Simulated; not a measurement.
# N2SbTh2, r2SCAN: a self-consistent calculation at fixed positions

Program: an electronic-structure code (development build), plane waves with its own PAW datasets. The cell is strained, with displaced atoms. It was generated, and needn't be a real material.

## Input

Lengths are in Å, energies in eV and positions fractional. Keys for the starting density, mixing and convergence are left out.

```yaml
crystal:
  lattice:
    - [0.072482, 4.042663, -0.019982]
    - [4.025722, 0.072482, 0.034063]
    - [1.992022, 2.091057, -6.823851]
  atoms:
    - { symbol: "N", position: [0.242043, 0.728573, 0.499862] }
    - { symbol: "N", position: [0.744396, 0.241816, 0.49443] }
    - { symbol: Sb, position: [0.012208, 0.000511, 0.002662] }
    - { symbol: Th, position: [0.362368, 0.348338, 0.30539] }
    - { symbol: Th, position: [0.671982, 0.645926, 0.681455] }
kpoints:
  mp_grid: { grid: [5, 5, 3], shift: [0.5, 0.0, 0.5] }
magnetization:
  spin_polarized: false
scf:
  occupations: { method: fermi_dirac }
  lower_state_search: "off"
hamiltonian:
  pseudopotentials: { kind: paw }
  xc: r2scan
basis:
  ecutwfc: 500
```

## Result

- Free energy: -33766.0786 eV per cell, -6753.2157 eV per atom (its zero depends on the PAW datasets)
- Energy extrapolated to zero smearing: -33766.0366 eV per cell
- Valence electrons: 49
- k-points at the start of the run: 38
- Spin: not polarised

Electrons near each atom are the smooth valence density's integral over a sphere (radii in Å: N 1.02, Sb 1.40, Th 1.40). The spheres may overlap, only waves up to 11 Å⁻¹ are summed, and the values aren't ionic charges.

| Atom | Electrons |
|---|---|
| N 1 | 4.97 |
| N 2 | 4.96 |
| Sb 3 | 13.15 |
| Th 4 | 8.61 |
| Th 5 | 8.63 |

Long-wave Fourier components of the smooth valence density, as its integral over the cell times exp(-iG·r), in electrons:

| h k l | d, Å | Re | Im |
|---|---|---|---|
| 0 0 1 | 6.830 | -3.37 | -0.69 |
| 1 0 1 | 3.885 | 4.45 | -0.58 |
| 0 1 0 | 3.877 | 3.52 | -0.20 |
| 1 0 0 | 3.864 | 4.34 | -0.12 |
| 0 1 1 | 3.842 | 4.98 | -0.55 |
| 0 0 2 | 3.415 | 10.8 | -0.62 |
| 0 1 -1 | 3.041 | 17.1 | -0.03 |
| 1 0 2 | 3.038 | 16.5 | -1.20 |
| 1 0 -1 | 3.007 | 16.2 | -1.66 |
| 0 1 2 | 2.990 | 16.3 | 0.43 |
| 1 1 1 | 2.904 | 8.96 | -2.26 |
| 1 -1 0 | 2.801 | 8.23 | -1.12 |
| 1 1 0 | 2.677 | 12.3 | 0.42 |
| 1 1 2 | 2.668 | 11.6 | 0.23 |

This state isn't known to be the ground state.
